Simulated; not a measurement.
# YIn2PdAu, PBE: a self-consistent calculation at fixed positions

Program: an electronic-structure code (development build), plane waves with its own PAW datasets. The cell is a crystal's, with a point defect. It was generated, and needn't be a real material.

## Input

Lengths are in Å, energies in eV and positions fractional. Keys for the starting density, mixing and convergence are left out.

```yaml
crystal:
  lattice:
    - [-0.020437, 4.405088, 0.041962]
    - [4.368375, -0.020437, 0.026038]
    - [2.143261, 2.142839, -5.096176]
  atoms:
    - { symbol: "Y", position: [0.981775, 0.991638, 0.015495] }
    - { symbol: In, position: [0.408334, 0.404529, 0.220928] }
    - { symbol: In, position: [0.618046, 0.622433, 0.7437] }
    - { symbol: Pd, position: [0.738726, 0.251476, 0.509786] }
    - { symbol: Au, position: [0.247401, 0.729343, 0.494582] }
kpoints:
  mp_grid: { grid: [5, 5, 4], shift: [0.0, 0.5, 0.5] }
magnetization:
  spin_polarized: false
scf:
  occupations: { method: fermi_dirac }
  lower_state_search: "off"
hamiltonian:
  pseudopotentials: { kind: paw }
  xc: pbe
basis:
  ecutwfc: 420
```

## Result

- Free energy: -35167.2941 eV per cell, -7033.4588 eV per atom (its zero depends on the PAW datasets)
- Energy extrapolated to zero smearing: -35167.2510 eV per cell
- Valence electrons: 74
- k-points at the start of the run: 50
- Spin: not polarised

Electrons near each atom are the smooth valence density's integral over a sphere (radii in Å: Y 1.40, In 1.40, Pd 1.40, Au 1.40). The spheres may overlap, only waves up to 11 Å⁻¹ are summed, and the values aren't ionic charges.

| Atom | Electrons |
|---|---|
| Y 1 | 8.78 |
| In 2 | 11.98 |
| In 3 | 12.07 |
| Pd 4 | 17.53 |
| Au 5 | 18.15 |

Long-wave Fourier components of the smooth valence density, as its integral over the cell times exp(-iG·r), in electrons:

| h k l | d, Å | Re | Im |
|---|---|---|---|
| 0 0 1 | 5.129 | -21.7 | -0.22 |
| 1 0 0 | 4.076 | -8.74 | 1.67 |
| 0 1 0 | 4.037 | -9.59 | 1.80 |
| 1 0 1 | 4.019 | -6.20 | 0.08 |
| 0 1 1 | 4.002 | -2.62 | -0.81 |
| 1 -1 0 | 3.116 | -3.04 | 0.77 |
| 1 1 1 | 3.087 | -3.18 | -2.65 |
| 1 0 -1 | 2.727 | 13.6 | -0.46 |
| 0 1 -1 | 2.708 | 12.7 | -0.73 |
| 0 1 2 | 2.677 | 10.0 | 0.40 |
| 1 0 2 | 2.676 | 15.2 | 1.04 |
| 1 1 0 | 2.671 | 28.3 | 2.40 |
| 1 -1 -1 | 2.669 | 26.5 | 0.51 |
| 1 -1 1 | 2.657 | 25.9 | -0.71 |

This state isn't known to be the ground state.
